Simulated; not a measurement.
# CuF2, a composed functional: a self-consistent calculation at fixed positions

Program: an electronic-structure code (development build), plane waves with its own PAW datasets. The cell is a known structure type with other elements put in, at an estimated volume. It was generated, and needn't be a real material.

## Input

Lengths are in Å, energies in eV and positions fractional. Keys for the starting density, mixing and convergence are left out.

```yaml
crystal:
  lattice:
    - [0.0, 2.461152, 2.461152]
    - [2.461152, 0.0, 2.461152]
    - [2.461152, 2.461152, 0.0]
  atoms:
    - { symbol: Cu, position: [0.0, 0.0, 0.0], spin: 1.0 }
    - { symbol: F, position: [0.25, 0.25, 0.25] }
    - { symbol: F, position: [0.75, 0.75, 0.75] }
kpoints:
  mp_grid: { grid: [6, 6, 6], shift: [0, 0, 0] }
magnetization:
  spin_polarized: true
scf:
  occupations: { method: fermi_dirac, width: 0.0266 }
hamiltonian:
  pseudopotentials: { kind: paw }
  xc:
    exchange: pbe
    correlation: pbe
    exx: { coeff: 0.266, omega: 0.148 }
basis:
  ecutwfc: 420
```

## Result

- Free energy: -8239.2496 eV per cell, -2746.4165 eV per atom (its zero depends on the PAW datasets)
- Energy extrapolated to zero smearing: -8239.2496 eV per cell
- Valence electrons: 33
- k-points at the start of the run: 16
- Spin: collinear
- Total spin moment of the cell: about 1.0 μB

Electrons near each atom are the smooth valence density's integral over a sphere (radii in Å: Cu 1.40, F 0.96). The spheres may overlap, only waves up to 11 Å⁻¹ are summed, and the values aren't ionic charges. The spin moments are the program's own, from other spheres that don't overlap.

| Atom | Electrons | Spin moment, μB |
|---|---|---|
| Cu 1 | 18.19 | 0.89 |
| F 2 | 6.80 | 0.05 |
| F 3 | 6.80 | 0.05 |

Long-wave Fourier components of the smooth valence density, as the integral over the cell of the density times exp(-iG·r), in electrons:

| h k l | d, Å | Re | Im |
|---|---|---|---|
| 0 1 0 | 2.842 | 14.0 | 0.00 |
| 1 0 0 | 2.842 | 14.1 | 0.00 |
| 1 1 1 | 2.842 | 14.0 | 0.00 |
| 0 0 1 | 2.842 | 14.0 | 0.00 |
| 0 1 1 | 2.461 | 3.29 | 0.00 |
| 1 0 1 | 2.461 | 3.29 | 0.00 |
| 1 1 0 | 2.461 | 3.29 | 0.00 |
| 0 1 -1 | 1.740 | 16.8 | 0.00 |
| 1 0 -1 | 1.740 | 17.0 | 0.00 |
| 1 1 2 | 1.740 | 16.8 | 0.00 |
| 1 -1 0 | 1.740 | 17.0 | 0.00 |
| 1 2 1 | 1.740 | 16.8 | 0.00 |
| 2 1 1 | 1.740 | 17.0 | 0.00 |
| 0 2 1 | 1.484 | 8.56 | 0.00 |

This state isn't known to be the ground state.
